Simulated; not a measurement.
# La8Pb6, a composed functional: a self-consistent calculation at fixed positions

Program: an electronic-structure code (development build), plane waves with its own PAW datasets. The cell matches entry 1538832 of the Crystallography Open Database, at 0.981 times its volume per atom.

## Input

Lengths are in Å, energies in eV and positions fractional. Keys for the starting density, mixing and convergence are left out.

```yaml
crystal:
  lattice:
    - [-4.87856786, 4.87856786, 4.87856786]
    - [4.87856786, -4.87856786, 4.87856786]
    - [4.87856786, 4.87856786, -4.87856786]
  atoms:
    - { symbol: La, position: [0.148, 0.148, 0.148] }
    - { symbol: La, position: [0.852, 0.5, 0.0] }
    - { symbol: La, position: [0.5, 0.0, 0.352] }
    - { symbol: La, position: [0.0, 0.852, 0.5] }
    - { symbol: La, position: [0.352, 0.5, 0.0] }
    - { symbol: La, position: [0.648, 0.648, 0.648] }
    - { symbol: La, position: [0.0, 0.352, 0.5] }
    - { symbol: La, position: [0.5, 0.0, 0.852] }
    - { symbol: Pb, position: [0.25, 0.625, 0.375] }
    - { symbol: Pb, position: [0.375, 0.25, 0.625] }
    - { symbol: Pb, position: [0.75, 0.875, 0.125] }
    - { symbol: Pb, position: [0.125, 0.75, 0.875] }
    - { symbol: Pb, position: [0.625, 0.375, 0.25] }
    - { symbol: Pb, position: [0.875, 0.125, 0.75] }
kpoints:
  mp_grid: { grid: [3, 3, 3], shift: [0.0, 0.0, 0.0] }
magnetization:
  spin_polarized: false
scf:
  occupations: { method: fermi_dirac, width: 0.0263 }
  lower_state_search: "off"
hamiltonian:
  pseudopotentials: { kind: paw }
  xc: { exchange: { rpbe: 0.8, slater: 0.2 }, correlation: lyp }
basis:
  ecutwfc: 420
```

## Result

- Free energy: -120581.7121 eV per cell, -8612.9794 eV per atom (its zero depends on the PAW datasets)
- Energy extrapolated to zero smearing: -120581.7081 eV per cell
- Valence electrons: 172
- k-points at the start of the run: 4
- Spin: not polarised

Electrons near each atom are the smooth valence density's integral over a sphere (radii in Å: La 1.40, Pb 1.40). The spheres may overlap, only waves up to 11 Å⁻¹ are summed, and the values aren't ionic charges.

| Atom | Electrons |
|---|---|
| La 1 | 8.22 |
| La 2 | 8.22 |
| La 3 | 8.22 |
| La 4 | 8.22 |
| La 5 | 8.22 |
| La 6 | 8.22 |
| La 7 | 8.22 |
| La 8 | 8.22 |
| Pb 9 | 12.27 |
| Pb 10 | 12.27 |
| Pb 11 | 12.27 |
| Pb 12 | 12.27 |
| Pb 13 | 12.27 |
| Pb 14 | 12.27 |

Long-wave Fourier components of the smooth valence density, as its integral over the cell times exp(-iG·r), in electrons:

| h k l | d, Å | Re | Im |
|---|---|---|---|
| 0 1 -2 | 3.983 | 4.29 | 16.1 |
| 1 0 1 | 3.983 | 4.29 | 16.1 |
| 2 0 -1 | 3.983 | 4.29 | -16.1 |
| 0 1 1 | 3.983 | 4.29 | 16.1 |
| 0 2 -1 | 3.983 | -4.29 | 16.1 |
| 1 0 -2 | 3.983 | -4.29 | -16.1 |
| 1 1 0 | 3.983 | 4.29 | 16.1 |
| 1 1 -2 | 3.983 | -4.29 | -16.1 |
| 1 -2 0 | 3.983 | 4.29 | 16.1 |
| 1 -2 1 | 3.983 | -4.29 | -16.1 |
| 2 -1 0 | 3.983 | -4.29 | 16.1 |
| 2 -1 -1 | 3.983 | -4.29 | 16.1 |
| 0 2 -2 | 3.450 | -3.06 | 0.00 |
| 2 0 0 | 3.450 | -3.06 | 0.00 |

This state isn't known to be the ground state.
